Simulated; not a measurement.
# H8F2N2, a composed functional: a self-consistent calculation at fixed positions

Program: an electronic-structure code (development build), plane waves with its own PAW datasets. The cell is strained, with displaced atoms. It was generated, and needn't be a real material.

## Input

Lengths are in Å, energies in eV and positions fractional. Keys for the starting density, mixing and convergence are left out.

```yaml
crystal:
  lattice:
    - [2.20454, 3.819703, 0.020493]
    - [-2.232484, 3.835837, 0.00324]
    - [0.027842, 0.022113, 7.456744]
  atoms:
    - { symbol: H, position: [0.452686, 0.099155, 0.431694] }
    - { symbol: H, position: [0.916567, 0.541712, 0.925707] }
    - { symbol: H, position: [0.466521, 0.461361, 0.420573] }
    - { symbol: H, position: [0.536026, 0.920946, 0.926273] }
    - { symbol: H, position: [0.084265, 0.471665, 0.431431] }
    - { symbol: H, position: [0.549172, 0.552611, 0.923473] }
    - { symbol: H, position: [0.343561, 0.326146, 0.225717] }
    - { symbol: H, position: [0.671663, 0.668619, 0.712285] }
    - { symbol: F, position: [0.350044, 0.312476, 0.003954] }
    - { symbol: F, position: [0.658506, 0.67021, 0.500138] }
    - { symbol: "N", position: [0.33418, 0.337086, 0.387952] }
    - { symbol: "N", position: [0.682352, 0.671258, 0.872312] }
kpoints:
  mp_grid: { grid: [5, 5, 3], shift: [0.0, 0.0, 0.5] }
magnetization:
  spin_polarized: false
scf:
  occupations: { method: gaussian, width: 0.0234 }
  lower_state_search: "off"
hamiltonian:
  pseudopotentials: { kind: paw }
  xc: { exchange: { rpw86: 0.59, slater: 0.41 }, correlation: pbe }
basis:
  ecutwfc: 420
```

## Result

- Free energy: -2495.0373 eV per cell, -207.9198 eV per atom (its zero depends on the PAW datasets)
- Energy extrapolated to zero smearing: -2495.0373 eV per cell
- Valence electrons: 32
- k-points at the start of the run: 38
- Spin: not polarised

Electrons near each atom are the smooth valence density's integral over a sphere (radii in Å: H 0.66, F 0.96, N 1.02). The spheres may overlap, only waves up to 11 Å⁻¹ are summed, and the values aren't ionic charges.

| Atom | Electrons |
|---|---|
| H 1 | 1.03 |
| H 2 | 1.01 |
| H 3 | 0.96 |
| H 4 | 0.90 |
| H 5 | 0.96 |
| H 6 | 0.92 |
| H 7 | 0.66 |
| H 8 | 0.68 |
| F 9 | 6.67 |
| F 10 | 6.68 |
| N 11 | 5.63 |
| N 12 | 5.58 |

Long-wave Fourier components of the smooth valence density, as its integral over the cell times exp(-iG·r), in electrons:

| h k l | d, Å | Re | Im |
|---|---|---|---|
| 0 0 1 | 7.457 | -0.39 | 0.21 |
| 0 1 0 | 3.851 | -11.4 | -0.17 |
| 1 1 0 | 3.828 | -12.5 | 0.20 |
| 1 0 0 | 3.827 | -12.7 | 0.43 |
| 0 0 2 | 3.728 | 13.8 | 10.2 |
| 0 1 -1 | 3.427 | 7.14 | -4.92 |
| 1 0 1 | 3.418 | -6.15 | -3.60 |
| 0 1 1 | 3.417 | -5.31 | -4.81 |
| 1 1 1 | 3.414 | 5.54 | 4.03 |
| 1 1 -1 | 3.397 | -6.56 | 5.03 |
| 1 0 -1 | 3.391 | 6.40 | -4.11 |
| 0 1 -2 | 2.683 | -4.52 | 3.06 |
| 1 0 2 | 2.683 | -6.52 | -3.84 |
| 1 1 2 | 2.679 | -5.61 | -3.53 |

This state isn't known to be the ground state.
